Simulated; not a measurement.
# Lu2Cl2O4H4, PBE: a self-consistent calculation at fixed positions

Program: an electronic-structure code (development build), plane waves with its own PAW datasets. The cell matches entry 4315699 of the Crystallography Open Database, at 1.003 times its volume per atom.

## Input

Lengths are in Å, energies in eV and positions fractional. Keys for the starting density, mixing and convergence are left out.

```yaml
crystal:
  lattice:
    - [6.190336, 0.0, 0.0]
    - [0.0, 3.516956, 0.0]
    - [-1.688105, 0.0, 6.337239]
  atoms:
    - { symbol: Lu, position: [0.27931, 0.25, 0.10637] }
    - { symbol: Lu, position: [0.72069, 0.75, 0.89363] }
    - { symbol: Cl, position: [0.2271, 0.75, 0.4222] }
    - { symbol: Cl, position: [0.7729, 0.25, 0.5778] }
    - { symbol: O, position: [0.1052, 0.75, 0.906] }
    - { symbol: O, position: [0.8948, 0.25, 0.094] }
    - { symbol: H, position: [0.131, 0.75, 0.7645] }
    - { symbol: H, position: [0.869, 0.25, 0.2355] }
    - { symbol: O, position: [0.5412, 0.75, 0.1582] }
    - { symbol: O, position: [0.4588, 0.25, 0.8418] }
    - { symbol: H, position: [0.6442, 0.75, 0.2996] }
    - { symbol: H, position: [0.3558, 0.25, 0.7004] }
kpoints:
  mp_grid: { grid: [3, 5, 3], shift: [0.0, 0.0, 0.5] }
magnetization:
  spin_polarized: false
scf:
  occupations: { method: fermi_dirac }
  lower_state_search: "off"
hamiltonian:
  pseudopotentials: { kind: paw }
  xc: pbe
basis:
  ecutwfc: 420
```

## Result

- Free energy: -33971.5962 eV per cell, -2830.9663 eV per atom (its zero depends on the PAW datasets)
- Energy extrapolated to zero smearing: -33971.5962 eV per cell
- Valence electrons: 92
- k-points at the start of the run: 15
- Spin: not polarised

Electrons near each atom are the smooth valence density's integral over a sphere (radii in Å: Lu 1.40, Cl 1.28, O 0.95, H 0.66). The spheres may overlap, only waves up to 11 Å⁻¹ are summed, and the values aren't ionic charges.

| Atom | Electrons |
|---|---|
| Lu 1 | 22.91 |
| Lu 2 | 22.91 |
| Cl 3 | 6.26 |
| Cl 4 | 6.26 |
| O 5 | 5.90 |
| O 6 | 5.90 |
| H 7 | 1.01 |
| H 8 | 1.01 |
| O 9 | 5.89 |
| O 10 | 5.89 |
| H 11 | 1.02 |
| H 12 | 1.02 |

Long-wave Fourier components of the smooth valence density, as its integral over the cell times exp(-iG·r), in electrons:

| h k l | d, Å | Re | Im |
|---|---|---|---|
| 0 0 1 | 6.337 | 39.8 | 0.00 |
| 1 0 0 | 5.982 | -8.30 | 0.00 |
| 1 0 -1 | 5.046 | 17.0 | 0.00 |
| 1 0 1 | 3.880 | -25.7 | 0.00 |
| 0 0 2 | 3.169 | 10.4 | 0.00 |
| 1 0 -2 | 3.156 | 25.7 | 0.00 |
| 0 1 1 | 3.075 | -15.5 | 0.00 |
| 0 1 -1 | 3.075 | 15.5 | 0.00 |
| 1 1 0 | 3.032 | -23.6 | 0.00 |
| 1 -1 0 | 3.032 | 23.6 | 0.00 |
| 2 0 -1 | 3.022 | -20.9 | 0.00 |
| 2 0 0 | 2.991 | -28.9 | 0.00 |
| 1 1 -1 | 2.885 | -20.1 | 0.00 |
| 1 -1 -1 | 2.885 | 20.1 | 0.00 |

This state isn't known to be the ground state.
